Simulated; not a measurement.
# Fe2W2O7, RPBE: a self-consistent calculation at fixed positions

Program: an electronic-structure code (development build), plane waves with its own PAW datasets. The cell is a crystal's, with a point defect. It was generated, and needn't be a real material.

## Input

Lengths are in Å, energies in eV and positions fractional. Keys for the starting density, mixing and convergence are left out.

```yaml
crystal:
  lattice:
    - [4.847053, -0.019055, -0.003742]
    - [-0.022975, 5.884883, -0.004551]
    - [-0.003917, -0.003952, 5.054278]
  atoms:
    - { symbol: Fe, position: [0.496008, 0.671363, 0.240606] }
    - { symbol: Fe, position: [0.511648, 0.33946, 0.739605] }
    - { symbol: W, position: [0.989802, 0.161293, 0.24861] }
    - { symbol: W, position: [0.009683, 0.818753, 0.764887] }
    - { symbol: O, position: [0.211243, 0.103169, 0.576094] }
    - { symbol: O, position: [0.782414, 0.109657, 0.9417] }
    - { symbol: O, position: [0.788418, 0.892721, 0.43759] }
    - { symbol: O, position: [0.242972, 0.385845, 0.08491] }
    - { symbol: O, position: [0.748225, 0.393361, 0.387817] }
    - { symbol: O, position: [0.736185, 0.622258, 0.878496] }
    - { symbol: O, position: [0.263298, 0.623349, 0.593869] }
kpoints:
  mp_grid: { grid: [4, 3, 4], shift: [0.5, 0.0, 0.0] }
magnetization:
  spin_polarized: false
scf:
  occupations: { method: methfessel_paxton, width: 0.0292 }
  lower_state_search: "off"
hamiltonian:
  pseudopotentials: { kind: paw }
  xc: rpbe
basis:
  ecutwfc: 420
```

## Result

- Free energy: -33745.1455 eV per cell, -3067.7405 eV per atom (its zero depends on the PAW datasets)
- Energy extrapolated to zero smearing: -33745.1456 eV per cell
- Valence electrons: 102
- k-points at the start of the run: 24
- Spin: not polarised

Electrons near each atom are the smooth valence density's integral over a sphere (radii in Å: Fe 1.40, W 1.40, O 0.95). The spheres may overlap, only waves up to 11 Å⁻¹ are summed, and the values aren't ionic charges.

| Atom | Electrons |
|---|---|
| Fe 1 | 15.20 |
| Fe 2 | 15.33 |
| W 3 | 12.85 |
| W 4 | 12.74 |
| O 5 | 5.68 |
| O 6 | 5.72 |
| O 7 | 5.68 |
| O 8 | 5.60 |
| O 9 | 5.62 |
| O 10 | 5.69 |
| O 11 | 5.65 |

Long-wave Fourier components of the smooth valence density, as its integral over the cell times exp(-iG·r), in electrons:

| h k l | d, Å | Re | Im |
|---|---|---|---|
| 0 1 0 | 5.885 | -7.17 | -1.62 |
| 0 0 1 | 5.054 | -3.82 | 2.78 |
| 1 0 0 | 4.847 | -3.72 | 5.90 |
| 0 1 -1 | 3.837 | -4.88 | -2.01 |
| 0 1 1 | 3.831 | -0.97 | -2.00 |
| 1 -1 0 | 3.756 | 25.0 | 4.45 |
| 1 1 0 | 3.727 | 23.0 | 1.98 |
| 1 0 -1 | 3.501 | -2.09 | 3.82 |
| 1 0 1 | 3.496 | 2.12 | 3.56 |
| 1 -1 -1 | 3.015 | -32.3 | 5.05 |
| 1 -1 1 | 3.014 | 34.8 | 5.06 |
| 1 1 -1 | 3.003 | 25.6 | 1.25 |
| 1 1 1 | 2.997 | -31.0 | 3.37 |
| 0 2 0 | 2.942 | -13.8 | -4.55 |

This state isn't known to be the ground state.
